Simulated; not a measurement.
# I6Cs2Sn, PBE: a self-consistent calculation at fixed positions

Program: an electronic-structure code (development build), plane waves with its own PAW datasets. The cell is disordered. It was generated, and needn't be a real material.

## Input

Lengths are in Å, energies in eV and positions fractional. Keys for the starting density, mixing and convergence are left out.

```yaml
crystal:
  lattice:
    - [6.662106, -0.214085, -0.103834]
    - [-0.1817, 7.876332, 0.068651]
    - [-0.665622, 2.007745, 7.752888]
  atoms:
    - { symbol: I, position: [0.491898, 0.741161, 0.715031] }
    - { symbol: I, position: [0.007393, 0.984905, 0.588331] }
    - { symbol: I, position: [0.71216, 0.768364, 0.377471] }
    - { symbol: I, position: [0.813907, 0.362547, 0.469329] }
    - { symbol: I, position: [0.529276, 0.534147, 0.125212] }
    - { symbol: I, position: [0.171824, 0.66581, 0.41875] }
    - { symbol: Cs, position: [0.333438, 0.011275, 0.011751] }
    - { symbol: Cs, position: [0.996032, 0.514356, 0.886576] }
    - { symbol: Sn, position: [0.332639, 0.283834, 0.448696] }
kpoints:
  mp_grid: { grid: [3, 3, 3], shift: [0.5, 0.0, 0.5] }
magnetization:
  spin_polarized: false
scf:
  occupations: { method: fermi_dirac }
  lower_state_search: "off"
hamiltonian:
  pseudopotentials: { kind: paw }
  xc: pbe
basis:
  ecutwfc: 420
```

## Result

- Free energy: -62445.3620 eV per cell, -6938.3736 eV per atom (its zero depends on the PAW datasets)
- Energy extrapolated to zero smearing: -62445.2408 eV per cell
- Valence electrons: 134
- k-points at the start of the run: 14
- Spin: not polarised

Electrons near each atom are the smooth valence density's integral over a sphere (radii in Å: I 1.40, Cs 1.40, Sn 1.40). The spheres may overlap, only waves up to 11 Å⁻¹ are summed, and the values aren't ionic charges.

| Atom | Electrons |
|---|---|
| I 1 | 15.08 |
| I 2 | 15.08 |
| I 3 | 15.08 |
| I 4 | 15.07 |
| I 5 | 15.09 |
| I 6 | 15.08 |
| Cs 7 | 6.68 |
| Cs 8 | 6.69 |
| Sn 9 | 11.97 |

Long-wave Fourier components of the smooth valence density, as its integral over the cell times exp(-iG·r), in electrons:

| h k l | d, Å | Re | Im |
|---|---|---|---|
| 0 0 1 | 7.725 | -44.8 | -8.72 |
| 0 1 0 | 7.604 | -19.4 | 25.3 |
| 1 0 0 | 6.626 | -8.09 | 0.23 |
| 0 1 1 | 6.283 | -6.78 | 15.8 |
| 1 0 -1 | 5.283 | -26.0 | -12.4 |
| 1 -1 0 | 5.069 | 15.8 | 4.35 |
| 1 1 0 | 4.926 | 10.6 | -17.6 |
| 0 1 -1 | 4.835 | -1.30 | -18.1 |
| 1 0 1 | 4.809 | -15.0 | 2.42 |
| 1 -1 -1 | 4.808 | 7.37 | 5.67 |
| 1 1 1 | 4.345 | 8.00 | -5.26 |
| 1 1 -1 | 3.985 | -16.2 | -11.9 |
| 0 1 2 | 3.866 | -6.06 | -32.9 |
| 0 0 2 | 3.862 | 24.8 | 8.33 |

This state isn't known to be the ground state.
